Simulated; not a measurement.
# Eu4Zn4P6, r2SCAN: a self-consistent calculation at fixed positions

Program: an electronic-structure code (development build), plane waves with its own PAW datasets. The cell is strained, with displaced atoms. It was generated, and needn't be a real material.

## Input

Lengths are in Å, energies in eV and positions fractional. Keys for the starting density, mixing and convergence are left out.

```yaml
crystal:
  lattice:
    - [-0.149494, 3.991999, -0.099184]
    - [7.795269, -2.279495, 0.142423]
    - [-1.103371, 2.252478, -9.978018]
  atoms:
    - { symbol: Eu, position: [0.226546, 0.873423, 0.348591] }
    - { symbol: Eu, position: [0.735296, 0.149521, 0.663309] }
    - { symbol: Eu, position: [0.429089, 0.742936, 0.945078] }
    - { symbol: Eu, position: [0.583076, 0.270245, 0.047989] }
    - { symbol: Zn, position: [0.063671, 0.767506, 0.680796] }
    - { symbol: Zn, position: [0.976561, 0.235628, 0.313826] }
    - { symbol: Zn, position: [0.432994, 0.472168, 0.633115] }
    - { symbol: Zn, position: [0.574629, 0.524883, 0.347295] }
    - { symbol: P, position: [0.052072, 0.015659, 0.885676] }
    - { symbol: P, position: [0.891968, 0.96821, 0.114768] }
    - { symbol: P, position: [0.155199, 0.496608, 0.216341] }
    - { symbol: P, position: [0.822965, 0.491475, 0.805372] }
    - { symbol: P, position: [0.38489, 0.234711, 0.455238] }
    - { symbol: P, position: [0.624577, 0.770778, 0.528546] }
kpoints:
  mp_grid: { grid: [5, 3, 2], shift: [0.0, 0.5, 0.0] }
magnetization:
  spin_polarized: false
scf:
  occupations: { method: fermi_dirac }
  lower_state_search: standard
hamiltonian:
  pseudopotentials: { kind: paw }
  xc: r2scan
basis:
  ecutwfc: 500
```

## Result

- Free energy: -52961.3688 eV per cell, -3782.9549 eV per atom (its zero depends on the PAW datasets)
- Energy extrapolated to zero smearing: -52961.1206 eV per cell
- Valence electrons: 146
- k-points at the start of the run: 16
- Spin: not polarised

Electrons near each atom are the smooth valence density's integral over a sphere (radii in Å: Eu 1.40, Zn 1.40, P 1.39). The spheres may overlap, only waves up to 11 Å⁻¹ are summed, and the values aren't ionic charges.

| Atom | Electrons |
|---|---|
| Eu 1 | 14.76 |
| Eu 2 | 14.74 |
| Eu 3 | 14.74 |
| Eu 4 | 14.70 |
| Zn 5 | 11.27 |
| Zn 6 | 11.42 |
| Zn 7 | 11.23 |
| Zn 8 | 11.43 |
| P 9 | 4.57 |
| P 10 | 4.53 |
| P 11 | 4.68 |
| P 12 | 4.55 |
| P 13 | 4.69 |
| P 14 | 4.68 |

Long-wave Fourier components of the smooth valence density, as its integral over the cell times exp(-iG·r), in electrons:

| h k l | d, Å | Re | Im |
|---|---|---|---|
| 0 0 1 | 9.907 | -10.5 | -0.37 |
| 0 1 0 | 7.656 | -1.91 | -1.43 |
| 0 1 -1 | 6.417 | 11.3 | -0.51 |
| 0 1 1 | 5.753 | -5.83 | 0.63 |
| 0 0 2 | 4.954 | -6.46 | 2.17 |
| 0 1 -2 | 4.390 | 19.1 | -0.03 |
| 0 1 2 | 3.961 | -14.5 | 3.62 |
| 1 -1 1 | 3.900 | -11.2 | -2.85 |
| 0 2 0 | 3.828 | -21.7 | 4.33 |
| 1 -1 0 | 3.791 | -5.33 | -3.01 |
| 1 0 1 | 3.733 | -16.7 | 0.57 |
| 0 2 -1 | 3.714 | -24.6 | 4.10 |
| 1 0 0 | 3.711 | -15.1 | 0.10 |
| 1 -1 2 | 3.485 | 1.55 | 2.62 |

This state isn't known to be the ground state.
